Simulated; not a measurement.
# I8O8Cl8, r2SCAN: a self-consistent calculation at fixed positions

Program: an electronic-structure code (development build), plane waves with its own PAW datasets. The cell is disordered. It was generated, and needn't be a real material.

## Input

Lengths are in Å, energies in eV and positions fractional. Keys for the starting density, mixing and convergence are left out.

```yaml
crystal:
  lattice:
    - [7.543423, -0.53733, 0.888918]
    - [-0.498029, 8.192508, -1.523817]
    - [-0.868599, 0.549412, 7.739214]
  atoms:
    - { symbol: I, position: [0.14107, 0.988701, 0.212803] }
    - { symbol: I, position: [0.852912, 0.179965, 0.008597] }
    - { symbol: I, position: [0.970579, 0.514504, 0.833593] }
    - { symbol: I, position: [0.281799, 0.312535, 0.026656] }
    - { symbol: I, position: [0.07405, 0.580444, 0.238581] }
    - { symbol: I, position: [0.403857, 0.570978, 0.751067] }
    - { symbol: I, position: [0.787854, 0.733381, 0.489271] }
    - { symbol: I, position: [0.064018, 0.925318, 0.784026] }
    - { symbol: O, position: [0.264232, 0.276713, 0.396423] }
    - { symbol: O, position: [0.138097, 0.66629, 0.576961] }
    - { symbol: O, position: [0.227034, 0.746226, 0.985152] }
    - { symbol: O, position: [0.685406, 0.446077, 0.038828] }
    - { symbol: O, position: [0.770303, 0.376893, 0.282154] }
    - { symbol: O, position: [0.061407, 0.406768, 0.51239] }
    - { symbol: O, position: [0.392859, 0.967369, 0.927045] }
    - { symbol: O, position: [0.622036, 0.087862, 0.528066] }
    - { symbol: Cl, position: [0.423377, 0.793831, 0.285809] }
    - { symbol: Cl, position: [0.515611, 0.159612, 0.256324] }
    - { symbol: Cl, position: [0.720978, 0.739192, 0.115747] }
    - { symbol: Cl, position: [0.362425, 0.164596, 0.678185] }
    - { symbol: Cl, position: [0.66465, 0.872876, 0.825025] }
    - { symbol: Cl, position: [0.951489, 0.118916, 0.517086] }
    - { symbol: Cl, position: [0.496243, 0.490752, 0.323991] }
    - { symbol: Cl, position: [0.681013, 0.383454, 0.580452] }
kpoints:
  mp_grid: { grid: [3, 3, 3], shift: [0.0, 0.5, 0.5] }
magnetization:
  spin_polarized: false
scf:
  occupations: { method: gaussian, width: 0.0348 }
  lower_state_search: "off"
hamiltonian:
  pseudopotentials: { kind: paw }
  xc: r2scan
basis:
  ecutwfc: 500
```

## Result

- Free energy: -73391.4780 eV per cell, -3057.9783 eV per atom (its zero depends on the PAW datasets)
- Energy extrapolated to zero smearing: -73391.4712 eV per cell
- Valence electrons: 240
- k-points at the start of the run: 14
- Spin: not polarised

Electrons near each atom are the smooth valence density's integral over a sphere (radii in Å: I 1.40, O 0.95, Cl 1.28). The spheres may overlap, only waves up to 11 Å⁻¹ are summed, and the values aren't ionic charges.

| Atom | Electrons |
|---|---|
| I 1 | 14.80 |
| I 2 | 14.84 |
| I 3 | 14.79 |
| I 4 | 14.84 |
| I 5 | 14.74 |
| I 6 | 14.78 |
| I 7 | 14.84 |
| I 8 | 14.78 |
| O 9 | 5.22 |
| O 10 | 5.29 |
| O 11 | 5.29 |
| O 12 | 5.24 |
| O 13 | 5.24 |
| O 14 | 5.21 |
| O 15 | 5.23 |
| O 16 | 5.19 |
| Cl 17 | 6.04 |
| Cl 18 | 5.97 |
| Cl 19 | 6.05 |
| Cl 20 | 5.97 |
| Cl 21 | 6.02 |
| Cl 22 | 5.98 |
| Cl 23 | 6.02 |
| Cl 24 | 5.99 |

Long-wave Fourier components of the smooth valence density, as its integral over the cell times exp(-iG·r), in electrons:

| h k l | d, Å | Re | Im |
|---|---|---|---|
| 0 1 0 | 8.207 | -16.4 | 2.19 |
| 0 0 1 | 7.763 | 13.8 | -1.52 |
| 1 0 0 | 7.528 | 25.7 | -13.2 |
| 1 -1 0 | 6.017 | 3.17 | -11.3 |
| 0 1 -1 | 5.965 | 16.0 | -10.4 |
| 1 0 -1 | 5.447 | 7.15 | -15.5 |
| 1 0 1 | 5.363 | 4.46 | -13.4 |
| 0 1 1 | 5.362 | -4.89 | -11.7 |
| 1 1 0 | 5.173 | 0.40 | 5.17 |
| 1 -1 1 | 4.914 | -18.6 | 6.87 |
| 1 -1 -1 | 4.611 | 2.05 | 1.62 |
| 1 1 -1 | 4.468 | 18.0 | -17.2 |
| 1 1 1 | 4.159 | 5.60 | -3.14 |
| 0 2 0 | 4.104 | 10.2 | -7.88 |

This state isn't known to be the ground state.
